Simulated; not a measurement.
# FeSnAs2Se4, r2SCAN: a self-consistent calculation at fixed positions

Program: an electronic-structure code (development build), plane waves with its own PAW datasets. The cell is a known structure type with other elements put in, at an estimated volume. It was generated, and needn't be a real material.

## Input

Lengths are in Å, energies in eV and positions fractional. Keys for the starting density, mixing and convergence are left out.

```yaml
crystal:
  lattice:
    - [0.0, 6.072378, 0.0]
    - [6.072378, 0.0, 0.0]
    - [3.036189, 3.036189, -5.797323]
  atoms:
    - { symbol: Fe, position: [0.0, 0.0, 0.0] }
    - { symbol: Sn, position: [0.5, 0.5, 0.0] }
    - { symbol: As, position: [0.25, 0.75, 0.5] }
    - { symbol: As, position: [0.75, 0.25, 0.5] }
    - { symbol: Se, position: [0.377, 0.377, 0.736] }
    - { symbol: Se, position: [0.623, 0.113, 0.264] }
    - { symbol: Se, position: [0.887, 0.887, 0.736] }
    - { symbol: Se, position: [0.113, 0.623, 0.264] }
kpoints:
  mp_grid: { grid: [4, 4, 3], shift: [0.5, 0.5, 0.5] }
magnetization:
  spin_polarized: false
scf:
  occupations: { method: cold, width: 0.0386 }
  lower_state_search: "off"
hamiltonian:
  pseudopotentials: { kind: paw }
  xc: r2scan
basis:
  ecutwfc: 500
```

## Result

- Free energy: -42161.4361 eV per cell, -5270.1795 eV per atom (its zero depends on the PAW datasets)
- Energy extrapolated to zero smearing: -42161.4364 eV per cell
- Valence electrons: 124
- k-points at the start of the run: 16
- Spin: not polarised

Electrons near each atom are the smooth valence density's integral over a sphere (radii in Å: Fe 1.40, Sn 1.40, As 1.40, Se 1.40). The spheres may overlap, only waves up to 11 Å⁻¹ are summed, and the values aren't ionic charges.

| Atom | Electrons |
|---|---|
| Fe 1 | 15.21 |
| Sn 2 | 12.21 |
| As 3 | 13.95 |
| As 4 | 13.95 |
| Se 5 | 15.06 |
| Se 6 | 15.06 |
| Se 7 | 15.06 |
| Se 8 | 15.06 |

Long-wave Fourier components of the smooth valence density, as its integral over the cell times exp(-iG·r), in electrons:

| h k l | d, Å | Re | Im |
|---|---|---|---|
| 0 0 1 | 5.797 | -5.14 | -0.01 |
| 0 1 0 | 5.379 | 4.05 | 0.01 |
| 0 1 1 | 5.379 | 4.05 | -0.01 |
| 1 0 0 | 5.379 | 4.05 | 0.01 |
| 1 0 1 | 5.379 | 4.05 | -0.01 |
| 1 1 1 | 4.294 | -0.26 | -0.01 |
| 1 -1 0 | 4.294 | -0.24 | 0.00 |
| 1 1 0 | 3.450 | 42.9 | 47.0 |
| 1 1 2 | 3.450 | 42.9 | -47.0 |
| 1 -1 1 | 3.450 | 42.9 | 46.9 |
| 1 -1 -1 | 3.450 | 42.9 | -46.9 |
| 0 1 2 | 3.260 | 2.15 | -0.02 |
| 0 1 -1 | 3.260 | 2.16 | 0.01 |
| 1 0 2 | 3.260 | 2.15 | -0.02 |

This state isn't known to be the ground state.
